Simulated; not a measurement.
# Co4Fe4Se8, r2SCAN +U: a self-consistent calculation at fixed positions

Program: an electronic-structure code (development build), plane waves with its own PAW datasets. The cell is a known structure type with other elements put in, then strained and with its atoms displaced. It was generated, and needn't be a real material.

## Input

Lengths are in Å, energies in eV and positions fractional. Keys for the starting density, mixing and convergence are left out.

```yaml
crystal:
  lattice:
    - [5.655297, 0.034653, 0.093554]
    - [0.034653, 5.544414, -0.047561]
    - [0.186921, -0.095028, 11.175374]
  atoms:
    - { symbol: Co, position: [0.004542, 0.996678, 0.007002] }
    - { symbol: Co, position: [0.99424, 0.991688, 0.500724] }
    - { symbol: Co, position: [0.998284, 0.007347, 0.248301] }
    - { symbol: Co, position: [0.987969, 0.988779, 0.754611] }
    - { symbol: Fe, position: [0.989126, 0.495117, 0.001435] }
    - { symbol: Fe, position: [0.492292, 0.991781, 0.002246] }
    - { symbol: Fe, position: [0.001784, 0.503671, 0.502228] }
    - { symbol: Fe, position: [0.501208, 0.992866, 0.501913] }
    - { symbol: Se, position: [0.240378, 0.260876, 0.120302] }
    - { symbol: Se, position: [0.267857, 0.745445, 0.871231] }
    - { symbol: Se, position: [0.760704, 0.732278, 0.1228] }
    - { symbol: Se, position: [0.747076, 0.247917, 0.874056] }
    - { symbol: Se, position: [0.250852, 0.728912, 0.372838] }
    - { symbol: Se, position: [0.261725, 0.228865, 0.626964] }
    - { symbol: Se, position: [0.757287, 0.263476, 0.381681] }
    - { symbol: Se, position: [0.735578, 0.760458, 0.625101] }
kpoints:
  mp_grid: { grid: [3, 3, 2], shift: [0.5, 0.0, 0.5] }
magnetization:
  spin_polarized: false
scf:
  occupations: { method: fermi_dirac }
  lower_state_search: "off"
hamiltonian:
  pseudopotentials: { kind: paw }
  xc: r2scan
  hubbard:
    projectors: all-electron-ortho-atomic
    sites: [{ species: Fe, l: d, u_eff: 1.37 }]
basis:
  ecutwfc: 500
```

## Result

- Free energy: -82285.9169 eV per cell, -5142.8698 eV per atom (its zero depends on the PAW datasets)
- Energy extrapolated to zero smearing: -82285.5812 eV per cell
- Valence electrons: 260
- k-points at the start of the run: 9
- Spin: not polarised

Electrons near each atom are the smooth valence density's integral over a sphere (radii in Å: Co 1.39, Fe 1.40, Se 1.40). The spheres may overlap, only waves up to 11 Å⁻¹ are summed, and the values aren't ionic charges.

| Atom | Electrons |
|---|---|
| Co 1 | 16.68 |
| Co 2 | 16.66 |
| Co 3 | 16.46 |
| Co 4 | 16.51 |
| Fe 5 | 15.72 |
| Fe 6 | 15.54 |
| Fe 7 | 15.59 |
| Fe 8 | 15.66 |
| Se 9 | 15.14 |
| Se 10 | 15.03 |
| Se 11 | 15.14 |
| Se 12 | 15.07 |
| Se 13 | 15.04 |
| Se 14 | 15.07 |
| Se 15 | 15.09 |
| Se 16 | 15.13 |

Eigenvalues of the Hubbard occupation matrices (for one spin):

- Fe 5 3d: 0.55 0.56 0.65 0.80 0.91
- Fe 6 3d: 0.45 0.51 0.71 0.85 0.93
- Fe 7 3d: 0.47 0.54 0.71 0.82 0.92
- Fe 8 3d: 0.49 0.52 0.71 0.83 0.91

Long-wave Fourier components of the smooth valence density, as its integral over the cell times exp(-iG·r), in electrons:

| h k l | d, Å | Re | Im |
|---|---|---|---|
| 0 0 1 | 11.169 | 0.63 | 0.66 |
| 1 0 0 | 5.653 | 59.8 | 1.72 |
| 0 0 2 | 5.585 | 58.0 | -2.35 |
| 0 1 0 | 5.543 | 58.3 | 2.71 |
| 1 0 1 | 5.113 | 0.62 | -6.24 |
| 0 1 -1 | 5.000 | 0.14 | -5.93 |
| 1 0 -1 | 4.977 | 2.94 | 3.88 |
| 0 1 1 | 4.931 | -2.36 | 3.77 |
| 1 0 2 | 4.041 | 0.10 | -0.60 |
| 1 1 0 | 3.983 | 4.20 | -2.15 |
| 0 1 -2 | 3.969 | -0.27 | 4.06 |
| 1 -1 0 | 3.933 | 3.99 | 1.70 |
| 1 0 -2 | 3.908 | 0.34 | 2.27 |
| 0 1 2 | 3.901 | -0.09 | -4.16 |

This state isn't known to be the ground state.
